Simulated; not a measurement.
# Pt2F8, HSE06: a self-consistent calculation at fixed positions

Program: an electronic-structure code (development build), plane waves with its own PAW datasets. The cell is strained, with displaced atoms. It was generated, and needn't be a real material.

## Input

Lengths are in Å, energies in eV and positions fractional. Keys for the starting density, mixing and convergence are left out.

```yaml
crystal:
  lattice:
    - [-0.084833, 4.509462, 2.887728]
    - [0.031442, -4.573887, 2.992441]
    - [4.656125, -0.027841, -2.984904]
  atoms:
    - { symbol: Pt, position: [0.996505, 0.012766, 0.005416] }
    - { symbol: Pt, position: [0.766941, 0.294454, 0.513418] }
    - { symbol: F, position: [0.272987, 0.003685, 0.312883] }
    - { symbol: F, position: [0.687493, 0.939626, 0.69018] }
    - { symbol: F, position: [0.730728, 0.945552, 0.183008] }
    - { symbol: F, position: [0.775059, 0.522879, 0.809209] }
    - { symbol: F, position: [0.77156, 0.46616, 0.300161] }
    - { symbol: F, position: [0.165707, 0.434791, 0.644237] }
    - { symbol: F, position: [0.193316, 0.441868, 0.193604] }
    - { symbol: F, position: [0.237599, 0.023127, 0.811157] }
kpoints:
  mp_grid: { grid: [3, 3, 2], shift: [0, 0, 0] }
magnetization:
  spin_polarized: false
scf:
  occupations: { method: gaussian, width: 0.0997 }
hamiltonian:
  pseudopotentials: { kind: paw }
  xc: hse06
basis:
  ecutwfc: 420
```

## Result

The hybrid ran on the mesh above. Its free energy and density were then corrected to a 4×4×4 mesh, by adding the change that a PBE run showed between the two meshes.

- Free energy: -31502.7011 eV per cell, -3150.2701 eV per atom (its zero depends on the PAW datasets)
- Valence electrons: 92
- k-points at the start of the run: 10
- Spin: not polarised

Electrons near each atom are the smooth valence density's integral over a sphere (radii in Å: Pt 1.40, F 0.96). The spheres may overlap, only waves up to 11 Å⁻¹ are summed, and the values aren't ionic charges.

| Atom | Electrons |
|---|---|
| Pt 1 | 17.82 |
| Pt 2 | 18.41 |
| F 3 | 6.78 |
| F 4 | 6.83 |
| F 5 | 6.76 |
| F 6 | 6.90 |
| F 7 | 6.88 |
| F 8 | 6.84 |
| F 9 | 6.70 |
| F 10 | 6.72 |

Long-wave Fourier components of the smooth valence density, as the integral over the cell of the density times exp(-iG·r), in electrons:

| h k l | d, Å | Re | Im |
|---|---|---|---|
| 0 0 1 | 4.628 | -1.10 | -0.27 |
| 1 -1 0 | 4.540 | -0.82 | -0.53 |
| 0 1 -1 | 4.394 | 19.3 | 12.7 |
| 0 1 0 | 4.386 | 10.1 | -15.9 |
| 1 0 -1 | 4.374 | 13.7 | -11.0 |
| 1 0 0 | 4.267 | 18.3 | 14.0 |
| 1 -1 -1 | 3.284 | 23.6 | 1.05 |
| 1 -1 1 | 3.199 | 25.2 | 1.89 |
| 1 1 -1 | 2.939 | -0.02 | 5.41 |
| 1 0 -2 | 2.644 | 7.38 | 8.75 |
| 0 1 -2 | 2.626 | 6.73 | -10.7 |
| 0 1 1 | 2.621 | 12.2 | 9.37 |
| 1 -2 0 | 2.616 | 17.8 | -7.64 |
| 1 -2 1 | 2.596 | 4.28 | 10.8 |

This state isn't known to be the ground state.
